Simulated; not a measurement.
# SeBi2Te2, PBE: a self-consistent calculation at fixed positions

Program: an electronic-structure code (development build), plane waves with its own PAW datasets. The cell is a known structure type with other elements put in, then strained and with its atoms displaced. It was generated, and needn't be a real material.

## Input

Lengths are in Å, energies in eV and positions fractional. Keys for the starting density, mixing and convergence are left out.

```yaml
crystal:
  lattice:
    - [0.948975, -4.401761, 0.01408]
    - [0.937566, -2.090054, -3.676283]
    - [9.57631, 4.337596, -0.020552]
  atoms:
    - { symbol: Se, position: [0.041358, 0.032279, 0.988968] }
    - { symbol: Bi, position: [0.713518, 0.575923, 0.161199] }
    - { symbol: Bi, position: [0.316042, 0.415228, 0.835916] }
    - { symbol: Te, position: [0.53711, 0.311048, 0.340426] }
    - { symbol: Te, position: [0.474382, 0.692426, 0.626227] }
kpoints:
  mp_grid: { grid: [5, 5, 2], shift: [0.0, 0.0, 0.0] }
magnetization:
  spin_polarized: false
scf:
  occupations: { method: fermi_dirac }
  lower_state_search: "off"
hamiltonian:
  pseudopotentials: { kind: paw }
  xc: pbe
basis:
  ecutwfc: 420
```

## Result

- Free energy: -44222.0677 eV per cell, -8844.4135 eV per atom (its zero depends on the PAW datasets)
- Energy extrapolated to zero smearing: -44222.0427 eV per cell
- Valence electrons: 78
- k-points at the start of the run: 26
- Spin: not polarised

Electrons near each atom are the smooth valence density's integral over a sphere (radii in Å: Se 1.40, Bi 1.40, Te 1.40). The spheres may overlap, only waves up to 11 Å⁻¹ are summed, and the values aren't ionic charges.

| Atom | Electrons |
|---|---|
| Se 1 | 15.02 |
| Bi 2 | 12.78 |
| Bi 3 | 12.67 |
| Te 4 | 14.08 |
| Te 5 | 13.98 |

Long-wave Fourier components of the smooth valence density, as its integral over the cell times exp(-iG·r), in electrons:

| h k l | d, Å | Re | Im |
|---|---|---|---|
| 0 0 1 | 10.189 | 11.1 | -0.76 |
| 0 0 2 | 5.094 | -2.60 | 0.43 |
| 1 0 -1 | 3.831 | 3.06 | -3.54 |
| 1 1 0 | 3.814 | 19.6 | -5.85 |
| 1 0 0 | 3.742 | -15.7 | -1.80 |
| 1 1 -1 | 3.718 | 2.88 | -3.92 |
| 0 1 0 | 3.683 | -12.5 | -2.82 |
| 0 1 1 | 3.616 | 0.40 | -2.65 |
| 1 0 -2 | 3.448 | 6.82 | -5.29 |
| 1 1 1 | 3.442 | 1.01 | -3.20 |
| 0 0 3 | 3.396 | 11.7 | 7.73 |
| 0 1 -1 | 3.328 | 15.3 | -5.64 |
| 1 0 1 | 3.262 | 37.5 | -2.03 |
| 1 1 -2 | 3.240 | 39.0 | -11.4 |

This state isn't known to be the ground state.
